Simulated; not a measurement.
# H2Ge3Sr2Ga2, a composed functional: a self-consistent calculation at fixed positions

Program: an electronic-structure code (development build), plane waves with its own PAW datasets. The cell is a crystal's, with a point defect. It was generated, and needn't be a real material.

## Input

Lengths are in Å, energies in eV and positions fractional. Keys for the starting density, mixing and convergence are left out.

```yaml
crystal:
  lattice:
    - [2.231903, 3.877456, -5.32958]
    - [-2.222025, 3.839878, -0.023369]
    - [2.254081, 3.826509, 5.301617]
  atoms:
    - { symbol: H, position: [0.382797, 0.66357, 0.282645] }
    - { symbol: H, position: [0.874799, 0.664334, 0.789538] }
    - { symbol: Ge, position: [0.452355, 0.325474, 0.885059] }
    - { symbol: Ge, position: [0.954116, 0.328136, 0.386398] }
    - { symbol: Sr, position: [0.001978, 0.001398, 0.002359] }
    - { symbol: Sr, position: [0.497639, 0.99388, 0.496461] }
    - { symbol: Ga, position: [0.04948, 0.677191, 0.609194] }
    - { symbol: Ga, position: [0.549866, 0.679089, 0.111692] }
    - { symbol: Ge, position: [0.727885, 0.636966, 0.906303] }
kpoints:
  mp_grid: { grid: [3, 5, 3], shift: [0.0, 0.0, 0.0] }
magnetization:
  spin_polarized: false
scf:
  occupations: { method: fermi_dirac }
  lower_state_search: "off"
hamiltonian:
  pseudopotentials: { kind: paw }
  xc:
    exchange: { pbe: { weight: 1.0, kappa: 1.249, mu: 0.2757 } }
    correlation: pbesol
basis:
  ecutwfc: 420
```

## Result

- Free energy: -27851.1709 eV per cell, -3094.5745 eV per atom (its zero depends on the PAW datasets)
- Energy extrapolated to zero smearing: -27851.1149 eV per cell
- Valence electrons: 90
- k-points at the start of the run: 23
- Spin: not polarised

Electrons near each atom are the smooth valence density's integral over a sphere (radii in Å: H 0.66, Ge 1.40, Sr 1.40, Ga 1.40). The spheres may overlap, only waves up to 11 Å⁻¹ are summed, and the values aren't ionic charges.

| Atom | Electrons |
|---|---|
| H 1 | 0.68 |
| H 2 | 0.81 |
| Ge 3 | 12.89 |
| Ge 4 | 12.86 |
| Sr 5 | 8.10 |
| Sr 6 | 8.04 |
| Ga 7 | 12.01 |
| Ga 8 | 12.49 |
| Ge 9 | 13.88 |

Long-wave Fourier components of the smooth valence density, as its integral over the cell times exp(-iG·r), in electrons:

| h k l | d, Å | Re | Im |
|---|---|---|---|
| 1 0 0 | 6.261 | -1.71 | 12.3 |
| 0 0 1 | 6.254 | 10.4 | 6.66 |
| 1 0 -1 | 5.315 | -21.8 | 11.7 |
| 1 1 0 | 4.109 | -7.88 | -9.03 |
| 0 1 1 | 4.079 | -10.3 | 2.58 |
| 1 0 1 | 3.871 | -19.0 | 8.33 |
| 0 1 0 | 3.852 | -15.4 | 8.84 |
| 1 1 1 | 3.846 | -12.3 | -10.5 |
| 2 0 -1 | 3.224 | -9.77 | 3.34 |
| 1 0 -2 | 3.221 | 9.21 | 5.33 |
| 1 1 -1 | 3.132 | 29.5 | -1.30 |
| 2 0 0 | 3.131 | 31.7 | -1.16 |
| 2 1 0 | 3.130 | 22.1 | -7.48 |
| 0 0 2 | 3.127 | 18.1 | 11.3 |

This state isn't known to be the ground state.
